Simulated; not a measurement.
# Rh3Pb3, a composed functional: a self-consistent calculation at fixed positions

Program: an electronic-structure code (development build), plane waves with its own PAW datasets. The cell is strained, with displaced atoms. It was generated, and needn't be a real material.

## Input

Lengths are in Å, energies in eV and positions fractional. Keys for the starting density, mixing and convergence are left out.

```yaml
crystal:
  lattice:
    - [3.121167, 5.13872, 0.001858]
    - [-2.87966, 4.999286, -0.052423]
    - [0.042332, -0.022767, 4.470768]
  atoms:
    - { symbol: Rh, position: [0.448798, 0.525246, 0.996144] }
    - { symbol: Rh, position: [0.478855, 0.942388, 0.050778] }
    - { symbol: Rh, position: [0.998681, 0.565097, 0.037406] }
    - { symbol: Pb, position: [0.252694, 0.389262, 0.541046] }
    - { symbol: Pb, position: [0.678003, 0.641166, 0.527564] }
    - { symbol: Pb, position: [0.931922, 0.023935, 0.973252] }
kpoints:
  mp_grid: { grid: [2, 2, 3], shift: [0, 0, 0] }
magnetization:
  spin_polarized: false
scf:
  occupations: { method: fermi_dirac }
hamiltonian:
  pseudopotentials: { kind: paw }
  xc: { exchange: pbe, correlation: pbe, exx: { coeff: 0.314 } }
basis:
  ecutwfc: 420
```

## Result

The hybrid ran on the mesh above. Its free energy and density were then corrected to a 4×4×4 mesh, by adding the change that a PBE run showed between the two meshes.

- Free energy: -54934.6542 eV per cell, -9155.7757 eV per atom (its zero depends on the PAW datasets)
- Valence electrons: 93
- k-points at the start of the run: 8
- Spin: not polarised

Electrons near each atom are the smooth valence density's integral over a sphere (radii in Å: Rh 1.40, Pb 1.40). The spheres may overlap, only waves up to 11 Å⁻¹ are summed, and the values aren't ionic charges.

| Atom | Electrons |
|---|---|
| Rh 1 | 16.37 |
| Rh 2 | 16.26 |
| Rh 3 | 16.53 |
| Pb 4 | 12.13 |
| Pb 5 | 12.10 |
| Pb 6 | 11.99 |

Long-wave Fourier components of the smooth valence density, as its integral over the cell times exp(-iG·r), in electrons:

| h k l | d, Å | Re | Im |
|---|---|---|---|
| 1 0 0 | 5.269 | -8.72 | -2.98 |
| 1 1 0 | 5.065 | -12.7 | 2.70 |
| 0 1 0 | 5.056 | -18.4 | 12.9 |
| 0 0 1 | 4.470 | 30.4 | -1.11 |
| 1 0 1 | 3.427 | 0.41 | 0.27 |
| 1 0 -1 | 3.390 | 0.63 | -2.20 |
| 0 1 -1 | 3.385 | 5.08 | 10.4 |
| 1 1 -1 | 3.369 | 9.17 | -0.96 |
| 1 1 1 | 3.334 | 6.20 | 9.99 |
| 0 1 1 | 3.314 | 10.5 | 5.47 |
| 2 1 0 | 3.003 | 8.16 | 14.9 |
| 1 -1 0 | 2.998 | 7.47 | 11.0 |
| 1 2 0 | 2.884 | 11.0 | -14.3 |
| 2 0 0 | 2.635 | 20.1 | 8.24 |

This state isn't known to be the ground state.
